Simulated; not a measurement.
# Ru4B, PBE: a self-consistent calculation at fixed positions

Program: an electronic-structure code (development build), plane waves with its own PAW datasets. The system is an isolated atom, molecule or cluster in a periodic box.

## Input

Lengths are in Å, energies in eV and positions fractional. Keys for the starting density, mixing and convergence are left out.

```yaml
crystal:
  lattice:
    - [13.964101, 0.0, 0.0]
    - [0.0, 13.964101, 0.0]
    - [0.0, 0.0, 13.964101]
  atoms:
    - { symbol: Ru, position: [0.521538531, 0.360930294, 0.416991157], spin: -2.47 }
    - { symbol: Ru, position: [0.438974162, 0.5, 0.655522315], spin: -2.47 }
    - { symbol: Ru, position: [0.521538531, 0.639069706, 0.416991157], spin: -2.47 }
    - { symbol: B, position: [0.5, 0.5, 0.5], spin: 0.6 }
    - { symbol: Ru, position: [0.663333859, 0.5, 0.476146884], spin: -2.47 }
kpoints:
  mp_grid: { grid: [1, 1, 1], shift: [0.0, 0.0, 0.0] }
magnetization:
  spin_polarized: true
scf:
  occupations: { method: fermi_dirac, width: 0.012 }
  lower_state_search: "off"
hamiltonian:
  pseudopotentials: { kind: paw }
  xc: pbe
basis:
  ecutwfc: 420
```

## Result

- Free energy: -23649.9596 eV per cell, -4729.9919 eV per atom (its zero depends on the PAW datasets)
- Valence electrons: 67
- Spin: collinear
- Total spin moment of the cell: about -11.0 μB

Electrons near each atom are the smooth valence density's integral over a sphere (radii in Å: Ru 1.40, B 1.15). The spheres may overlap, only waves up to 11 Å⁻¹ are summed, and the values aren't ionic charges. The spin moments are the program's own, from other spheres that don't overlap.

| Atom | Electrons | Spin moment, μB |
|---|---|---|
| Ru 1 | 14.59 | -1.90 |
| Ru 2 | 14.54 | -2.02 |
| Ru 3 | 14.59 | -1.90 |
| B 4 | 2.50 | 0.21 |
| Ru 5 | 14.61 | -1.96 |

Long-wave Fourier components of the smooth valence density, as its integral over the cell times exp(-iG·r), in electrons:

| h k l | d, Å | Re | Im |
|---|---|---|---|
| 0 0 1 | 13.964 | -54.1 | -4.92 |
| 0 1 0 | 13.964 | -54.1 | 0.00 |
| 1 0 0 | 13.964 | -56.3 | 11.7 |
| 0 1 1 | 9.874 | 43.2 | -0.48 |
| 0 1 -1 | 9.874 | 43.2 | 0.48 |
| 1 0 1 | 9.874 | 53.3 | -8.70 |
| 1 0 -1 | 9.874 | 36.0 | -17.6 |
| 1 1 0 | 9.874 | 44.1 | -9.93 |
| 1 -1 0 | 9.874 | 44.1 | -9.93 |
| 1 1 1 | 8.062 | -42.1 | 12.3 |
| 1 1 -1 | 8.062 | -26.7 | 10.8 |
| 1 -1 1 | 8.062 | -42.1 | 12.3 |
| 1 -1 -1 | 8.062 | -26.7 | 10.8 |
| 0 0 2 | 6.982 | 25.6 | 15.6 |

This state isn't known to be the ground state.
